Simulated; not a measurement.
# BaF6Ni, r2SCAN with spin-orbit coupling: a self-consistent calculation at fixed positions

Program: an electronic-structure code (development build), plane waves with its own PAW datasets. The cell is a known structure type with other elements put in, at an estimated volume. It was generated, and needn't be a real material.

## Input

Lengths are in Å, energies in eV and positions fractional. Keys for the starting density, mixing and convergence are left out.

```yaml
crystal:
  lattice:
    - [3.634083, 2.098138, 2.359575]
    - [-3.634083, 2.098138, 2.359575]
    - [0.0, -4.196275, 2.359575]
  atoms:
    - { symbol: Ba, position: [0.5, 0.5, 0.5] }
    - { symbol: F, position: [0.26, 0.897, 0.26] }
    - { symbol: F, position: [0.26, 0.26, 0.897] }
    - { symbol: F, position: [0.897, 0.26, 0.26] }
    - { symbol: F, position: [0.74, 0.103, 0.74] }
    - { symbol: F, position: [0.103, 0.74, 0.74] }
    - { symbol: F, position: [0.74, 0.74, 0.103] }
    - { symbol: Ni, position: [0.0, 0.0, 0.0], spin: 2, spin_axis: [0.0, -0.87165, 0.49013] }
kpoints:
  mp_grid: { grid: [4, 4, 4], shift: [0.0, 0.0, 0.0] }
magnetization:
  noncollinear: true
  spin_orbit: true
scf:
  occupations: { method: fermi_dirac }
hamiltonian:
  pseudopotentials: { kind: paw_fr }
  xc: r2scan
basis:
  ecutwfc: 500
```

## Result

- Free energy: -16657.4950 eV per cell, -2082.1869 eV per atom (its zero depends on the PAW datasets)
- Energy extrapolated to zero smearing: -16657.4949 eV per cell
- Valence electrons: 70
- k-points at the start of the run: 24
- Spin: spinor wavefunctions, with every site's spin moment under 0.01 μB

Electrons near each atom are the smooth valence density's integral over a sphere (radii in Å: Ba 1.40, F 0.96, Ni 1.38). The spheres may overlap, only waves up to 11 Å⁻¹ are summed, and the values aren't ionic charges.

| Atom | Electrons |
|---|---|
| Ba 1 | 7.29 |
| F 2 | 6.70 |
| F 3 | 6.70 |
| F 4 | 6.70 |
| F 5 | 6.70 |
| F 6 | 6.70 |
| F 7 | 6.70 |
| Ni 8 | 19.26 |

Long-wave Fourier components of the smooth valence density, as its integral over the cell times exp(-iG·r), in electrons:

| h k l | d, Å | Re | Im |
|---|---|---|---|
| 0 1 0 | 4.704 | 18.0 | 0.00 |
| 1 0 0 | 4.704 | 18.0 | 0.00 |
| 0 0 1 | 4.704 | 18.0 | 0.00 |
| 1 -1 0 | 3.634 | 15.2 | 0.00 |
| 0 1 -1 | 3.634 | 15.2 | 0.00 |
| 1 0 -1 | 3.634 | 15.2 | 0.00 |
| 0 1 1 | 3.085 | 18.2 | 0.00 |
| 1 0 1 | 3.085 | 18.2 | 0.00 |
| 1 1 0 | 3.085 | 18.2 | 0.00 |
| 1 -1 1 | 2.876 | 19.1 | 0.00 |
| 1 -1 -1 | 2.876 | 19.1 | 0.00 |
| 1 1 -1 | 2.876 | 19.1 | 0.00 |
| 1 1 1 | 2.360 | -14.6 | 0.00 |
| 0 2 0 | 2.352 | -2.39 | 0.00 |

This state isn't known to be the ground state.
